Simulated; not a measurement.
# CsPbF3, r2SCAN: a self-consistent calculation at fixed positions

Program: an electronic-structure code (development build), plane waves with its own PAW datasets. The cell is a known structure type with other elements put in, then strained and with its atoms displaced. It was generated, and needn't be a real material.

## Input

Lengths are in Å, energies in eV and positions fractional. Keys for the starting density, mixing and convergence are left out.

```yaml
crystal:
  lattice:
    - [4.751449, -0.002368, -0.061576]
    - [-0.002368, 4.780329, -0.052186]
    - [-0.061576, -0.052186, 4.691627]
  atoms:
    - { symbol: Cs, position: [0.061601, 0.942229, 0.975626] }
    - { symbol: Pb, position: [0.519555, 0.463466, 0.462914] }
    - { symbol: F, position: [0.953654, 0.49291, 0.517781] }
    - { symbol: F, position: [0.510391, 0.03182, 0.518878] }
    - { symbol: F, position: [0.50861, 0.470223, 0.961555] }
kpoints:
  mp_grid: { grid: [4, 4, 4], shift: [0.0, 0.0, 0.5] }
magnetization:
  spin_polarized: false
scf:
  occupations: { method: cold, width: 0.0283 }
  lower_state_search: "off"
hamiltonian:
  pseudopotentials: { kind: paw }
  xc: r2scan
basis:
  ecutwfc: 500
```

## Result

- Free energy: -20040.3378 eV per cell, -4008.0676 eV per atom (its zero depends on the PAW datasets)
- Energy extrapolated to zero smearing: -20040.3378 eV per cell
- Valence electrons: 44
- k-points at the start of the run: 32
- Spin: not polarised

Electrons near each atom are the smooth valence density's integral over a sphere (radii in Å: Cs 1.40, Pb 1.40, F 0.96). The spheres may overlap, only waves up to 11 Å⁻¹ are summed, and the values aren't ionic charges.

| Atom | Electrons |
|---|---|
| Cs 1 | 6.68 |
| Pb 2 | 12.08 |
| F 3 | 6.75 |
| F 4 | 6.75 |
| F 5 | 6.73 |

Long-wave Fourier components of the smooth valence density, as the integral over the cell of the density times exp(-iG·r), in electrons:

| h k l | d, Å | Re | Im |
|---|---|---|---|
| 0 1 0 | 4.779 | -11.5 | -3.11 |
| 1 0 0 | 4.750 | -12.0 | 1.73 |
| 0 0 1 | 4.690 | -11.2 | 1.47 |
| 0 1 -1 | 3.385 | 6.03 | 2.34 |
| 1 0 -1 | 3.382 | 5.89 | -5.04 |
| 1 -1 0 | 3.372 | 4.76 | -8.86 |
| 1 1 0 | 3.367 | 6.57 | 1.19 |
| 0 1 1 | 3.311 | 5.48 | 4.40 |
| 1 0 1 | 3.295 | 5.82 | -2.99 |
| 1 1 -1 | 2.780 | 10.9 | 1.40 |
| 1 -1 -1 | 2.741 | 10.5 | 2.51 |
| 1 -1 1 | 2.734 | 11.0 | 0.08 |
| 1 1 1 | 2.692 | 10.7 | -0.86 |
| 0 2 0 | 2.390 | 19.9 | 3.81 |

This state isn't known to be the ground state.
